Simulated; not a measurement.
# O6F2K6B2, r2SCAN: a self-consistent calculation at fixed positions

Program: an electronic-structure code (development build), plane waves with its own PAW datasets. The cell is a known structure type with other elements put in, at an estimated volume. It was generated, and needn't be a real material.

## Input

Lengths are in Å, energies in eV and positions fractional. Keys for the starting density, mixing and convergence are left out.

```yaml
crystal:
  lattice:
    - [3.685182, 2.12764, 5.428769]
    - [-3.685182, 2.12764, 5.428769]
    - [0.0, -4.25528, 5.428769]
  atoms:
    - { symbol: O, position: [0.9237, 0.75, 0.5763] }
    - { symbol: O, position: [0.5763, 0.9237, 0.75] }
    - { symbol: O, position: [0.75, 0.5763, 0.9237] }
    - { symbol: O, position: [0.0763, 0.25, 0.4237] }
    - { symbol: O, position: [0.4237, 0.0763, 0.25] }
    - { symbol: O, position: [0.25, 0.4237, 0.0763] }
    - { symbol: F, position: [0.0, 0.0, 0.0] }
    - { symbol: F, position: [0.5, 0.5, 0.5] }
    - { symbol: K, position: [0.3169, 0.75, 0.1831] }
    - { symbol: K, position: [0.1831, 0.3169, 0.75] }
    - { symbol: K, position: [0.75, 0.1831, 0.3169] }
    - { symbol: K, position: [0.6831, 0.25, 0.8169] }
    - { symbol: K, position: [0.8169, 0.6831, 0.25] }
    - { symbol: K, position: [0.25, 0.8169, 0.6831] }
    - { symbol: B, position: [0.75, 0.75, 0.75] }
    - { symbol: B, position: [0.25, 0.25, 0.25] }
kpoints:
  mp_grid: { grid: [3, 3, 3], shift: [0.0, 0.0, 0.0] }
magnetization:
  spin_polarized: false
scf:
  occupations: { method: gaussian, width: 0.1202 }
  lower_state_search: "off"
hamiltonian:
  pseudopotentials: { kind: paw }
  xc: r2scan
basis:
  ecutwfc: 500
```

## Result

- Free energy: -14611.8191 eV per cell, -913.2387 eV per atom (its zero depends on the PAW datasets)
- Energy extrapolated to zero smearing: -14611.7557 eV per cell
- Valence electrons: 110
- k-points at the start of the run: 6
- Spin: not polarised

Electrons near each atom are the smooth valence density's integral over a sphere (radii in Å: O 0.95, F 0.96, K 1.40, B 1.15). The spheres may overlap, only waves up to 11 Å⁻¹ are summed, and the values aren't ionic charges.

| Atom | Electrons |
|---|---|
| O 1 | 5.88 |
| O 2 | 5.88 |
| O 3 | 5.88 |
| O 4 | 5.88 |
| O 5 | 5.88 |
| O 6 | 5.88 |
| F 7 | 6.74 |
| F 8 | 6.74 |
| K 9 | 7.87 |
| K 10 | 7.87 |
| K 11 | 7.87 |
| K 12 | 7.87 |
| K 13 | 7.87 |
| K 14 | 7.87 |
| B 15 | 6.78 |
| B 16 | 6.78 |

Long-wave Fourier components of the smooth valence density, as its integral over the cell times exp(-iG·r), in electrons:

| h k l | d, Å | Re | Im |
|---|---|---|---|
| 1 0 1 | 5.024 | -0.71 | 0.00 |
| 1 1 0 | 5.024 | -0.71 | 0.00 |
| 0 1 1 | 5.024 | -0.71 | 0.00 |
| 0 1 -1 | 3.685 | 4.95 | 0.00 |
| 1 0 -1 | 3.685 | 4.95 | 0.00 |
| 1 -1 0 | 3.685 | 4.95 | 0.00 |
| 2 1 1 | 3.433 | 24.5 | 0.00 |
| 1 2 1 | 3.433 | 24.5 | 0.00 |
| 1 1 2 | 3.433 | 24.5 | 0.00 |
| 2 0 1 | 3.049 | 7.15 | 0.00 |
| 2 1 0 | 3.049 | -7.15 | 0.00 |
| 0 2 1 | 3.049 | -7.15 | 0.00 |
| 1 2 0 | 3.049 | 7.15 | 0.00 |
| 0 1 2 | 3.049 | 7.15 | 0.00 |

This state isn't known to be the ground state.
